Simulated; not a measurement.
# Tl6Y2, PBE: a self-consistent calculation at fixed positions

Program: an electronic-structure code (development build), plane waves with its own PAW datasets. The cell is strained, with displaced atoms. It was generated, and needn't be a real material.

## Input

Lengths are in Å, energies in eV and positions fractional. Keys for the starting density, mixing and convergence are left out.

```yaml
crystal:
  lattice:
    - [9.388966, -0.149819, -0.111454]
    - [-0.07491, 4.745511, 0.064496]
    - [-0.055727, 0.064496, 4.628211]
  atoms:
    - { symbol: Tl, position: [0.022969, 0.499948, 0.505345] }
    - { symbol: Tl, position: [0.500768, 0.432419, 0.547102] }
    - { symbol: Tl, position: [0.226377, 0.043089, 0.420911] }
    - { symbol: Tl, position: [0.72932, 0.892042, 0.468167] }
    - { symbol: Tl, position: [0.253032, 0.424055, 0.991101] }
    - { symbol: Tl, position: [0.727416, 0.445, 0.94452] }
    - { symbol: "Y", position: [0.972327, 0.00723, 0.980656] }
    - { symbol: "Y", position: [0.49867, 0.009143, 0.974502] }
kpoints:
  mp_grid: { grid: [2, 4, 4], shift: [0.5, 0.5, 0.5] }
magnetization:
  spin_polarized: false
scf:
  occupations: { method: fermi_dirac }
  lower_state_search: "off"
hamiltonian:
  pseudopotentials: { kind: paw }
  xc: pbe
basis:
  ecutwfc: 420
```

## Result

- Free energy: -76361.7299 eV per cell, -9545.2162 eV per atom (its zero depends on the PAW datasets)
- Energy extrapolated to zero smearing: -76361.6431 eV per cell
- Valence electrons: 100
- k-points at the start of the run: 16
- Spin: not polarised

Electrons near each atom are the smooth valence density's integral over a sphere (radii in Å: Tl 1.40, Y 1.40). The spheres may overlap, only waves up to 11 Å⁻¹ are summed, and the values aren't ionic charges.

| Atom | Electrons |
|---|---|
| Tl 1 | 11.37 |
| Tl 2 | 11.47 |
| Tl 3 | 11.45 |
| Tl 4 | 11.39 |
| Tl 5 | 11.44 |
| Tl 6 | 11.45 |
| Y 7 | 8.84 |
| Y 8 | 8.95 |

Long-wave Fourier components of the smooth valence density, as its integral over the cell times exp(-iG·r), in electrons:

| h k l | d, Å | Re | Im |
|---|---|---|---|
| 1 0 0 | 9.383 | -2.00 | -0.09 |
| 0 1 0 | 4.742 | -4.12 | -9.19 |
| 2 0 0 | 4.692 | -3.84 | -7.84 |
| 0 0 1 | 4.626 | -3.07 | 2.60 |
| 1 -1 0 | 4.287 | 10.2 | -2.93 |
| 1 0 -1 | 4.188 | 3.38 | 4.44 |
| 1 1 0 | 4.180 | -8.25 | 3.74 |
| 1 0 1 | 4.111 | -6.94 | -2.60 |
| 2 -1 0 | 3.389 | -2.38 | 2.90 |
| 0 1 1 | 3.357 | 1.96 | -14.9 |
| 2 0 -1 | 3.333 | -3.55 | 0.35 |
| 2 1 0 | 3.284 | -2.16 | 1.82 |
| 0 1 -1 | 3.268 | -2.31 | 1.68 |
| 2 0 1 | 3.256 | -5.30 | 12.3 |

This state isn't known to be the ground state.
